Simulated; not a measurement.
# YSe, a composed functional: a self-consistent calculation at fixed positions

Program: an electronic-structure code (development build), plane waves with its own PAW datasets. The cell is a known structure type with other elements put in, at an estimated volume. It was generated, and needn't be a real material.

## Input

Lengths are in Å, energies in eV and positions fractional. Keys for the starting density, mixing and convergence are left out.

```yaml
crystal:
  lattice:
    - [0.0, 2.82281, 2.82281]
    - [2.82281, 0.0, 2.82281]
    - [2.82281, 2.82281, 0.0]
  atoms:
    - { symbol: "Y", position: [0.5, 0.5, 0.5] }
    - { symbol: Se, position: [0.0, 0.0, 0.0] }
kpoints:
  mp_grid: { grid: [6, 6, 6], shift: [0.0, 0.0, 0.0] }
magnetization:
  spin_polarized: false
scf:
  occupations: { method: gaussian, width: 0.1654 }
  lower_state_search: "off"
hamiltonian:
  pseudopotentials: { kind: paw }
  xc: { exchange: { rpbe: 0.69, pbe: 0.31 }, correlation: pbe }
basis:
  ecutwfc: 420
```

## Result

- Free energy: -9330.0121 eV per cell, -4665.0060 eV per atom (its zero depends on the PAW datasets)
- Energy extrapolated to zero smearing: -9330.0092 eV per cell
- Valence electrons: 27
- k-points at the start of the run: 16
- Spin: not polarised

Electrons near each atom are the smooth valence density's integral over a sphere (radii in Å: Y 1.40, Se 1.40). The spheres may overlap, only waves up to 11 Å⁻¹ are summed, and the values aren't ionic charges.

| Atom | Electrons |
|---|---|
| Y 1 | 9.00 |
| Se 2 | 15.25 |

Long-wave Fourier components of the smooth valence density, as its integral over the cell times exp(-iG·r), in electrons:

| h k l | d, Å | Re | Im |
|---|---|---|---|
| 0 0 1 | 3.260 | 5.75 | 0.00 |
| 0 1 0 | 3.260 | 5.75 | 0.00 |
| 1 0 0 | 3.260 | 5.75 | 0.00 |
| 1 1 1 | 3.260 | 5.75 | 0.00 |
| 0 1 1 | 2.823 | 15.3 | 0.00 |
| 1 0 1 | 2.823 | 15.3 | 0.00 |
| 1 1 0 | 2.823 | 15.3 | 0.00 |
| 0 1 -1 | 1.996 | 10.6 | 0.00 |
| 1 0 -1 | 1.996 | 10.6 | 0.00 |
| 1 1 2 | 1.996 | 10.6 | 0.00 |
| 1 2 1 | 1.996 | 10.6 | 0.00 |
| 1 -1 0 | 1.996 | 10.6 | 0.00 |
| 2 1 1 | 1.996 | 10.6 | 0.00 |
| 0 1 2 | 1.702 | 4.56 | 0.00 |

This state isn't known to be the ground state.
